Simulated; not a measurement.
# Sn3O4Se3P, a composed functional: a self-consistent calculation at fixed positions

Program: an electronic-structure code (development build), plane waves with its own PAW datasets. The cell is a known structure type with other elements put in, then strained and with its atoms displaced. It was generated, and needn't be a real material.

## Input

Lengths are in Å, energies in eV and positions fractional. Keys for the starting density, mixing and convergence are left out.

```yaml
crystal:
  lattice:
    - [6.707464, 3.78337, 1.740658]
    - [-6.727766, 3.806204, 1.767686]
    - [0.009623, -7.581453, 1.736348]
  atoms:
    - { symbol: Sn, position: [0.668562, 0.680912, 0.30886] }
    - { symbol: Sn, position: [0.309536, 0.662993, 0.645474] }
    - { symbol: Sn, position: [0.672209, 0.296701, 0.655782] }
    - { symbol: O, position: [0.194487, 0.187375, 0.979712] }
    - { symbol: O, position: [0.969487, 0.193433, 0.182228] }
    - { symbol: O, position: [0.197931, 0.989813, 0.191869] }
    - { symbol: Se, position: [0.332404, 0.451385, 0.808333] }
    - { symbol: Se, position: [0.806088, 0.305199, 0.450945] }
    - { symbol: Se, position: [0.466079, 0.792308, 0.35883] }
    - { symbol: O, position: [0.67259, 0.686099, 0.689651] }
    - { symbol: P, position: [0.020779, 0.022152, 0.050302] }
kpoints:
  mp_grid: { grid: [4, 4, 4], shift: [0.0, 0.5, 0.5] }
magnetization:
  spin_polarized: false
scf:
  occupations: { method: fermi_dirac, width: 0.0319 }
  lower_state_search: "off"
hamiltonian:
  pseudopotentials: { kind: paw }
  xc: { exchange: pbe, correlation: pbe }
total_charge: 1
basis:
  ecutwfc: 420
```

## Result

- Free energy: -37505.1327 eV per cell, -3409.5575 eV per atom (its zero depends on the PAW datasets)
- Energy extrapolated to zero smearing: -37505.1189 eV per cell
- Valence electrons: 118
- k-points at the start of the run: 32
- Spin: not polarised

Electrons near each atom are the smooth valence density's integral over a sphere (radii in Å: Sn 1.40, O 0.95, Se 1.40, P 1.39). The spheres may overlap, only waves up to 11 Å⁻¹ are summed, and the values aren't ionic charges.

| Atom | Electrons |
|---|---|
| Sn 1 | 12.20 |
| Sn 2 | 11.98 |
| Sn 3 | 12.16 |
| O 4 | 5.46 |
| O 5 | 5.66 |
| O 6 | 5.72 |
| Se 7 | 14.84 |
| Se 8 | 15.01 |
| Se 9 | 15.04 |
| O 10 | 5.51 |
| P 11 | 6.69 |

Long-wave Fourier components of the smooth valence density, as its integral over the cell times exp(-iG·r), in electrons:

| h k l | d, Å | Re | Im |
|---|---|---|---|
| 1 -1 0 | 6.718 | 3.23 | 25.4 |
| 0 1 -1 | 6.614 | 0.84 | 16.6 |
| 1 0 -1 | 6.595 | 3.91 | -17.6 |
| 0 1 0 | 4.787 | -16.8 | -0.25 |
| 1 0 0 | 4.772 | -20.0 | 2.16 |
| 0 0 1 | 4.757 | -22.5 | 0.32 |
| 1 -1 -1 | 3.886 | 28.3 | -5.22 |
| 1 -1 1 | 3.878 | 29.5 | -5.23 |
| 1 -2 1 | 3.862 | -15.5 | 15.2 |
| 1 1 -1 | 3.862 | 22.6 | 2.15 |
| 2 -1 -1 | 3.850 | -12.2 | -14.4 |
| 1 1 -2 | 3.792 | -7.15 | 15.2 |
| 1 -2 0 | 3.377 | 14.7 | -21.9 |
| 2 -1 0 | 3.361 | 14.5 | -22.7 |

This state isn't known to be the ground state.
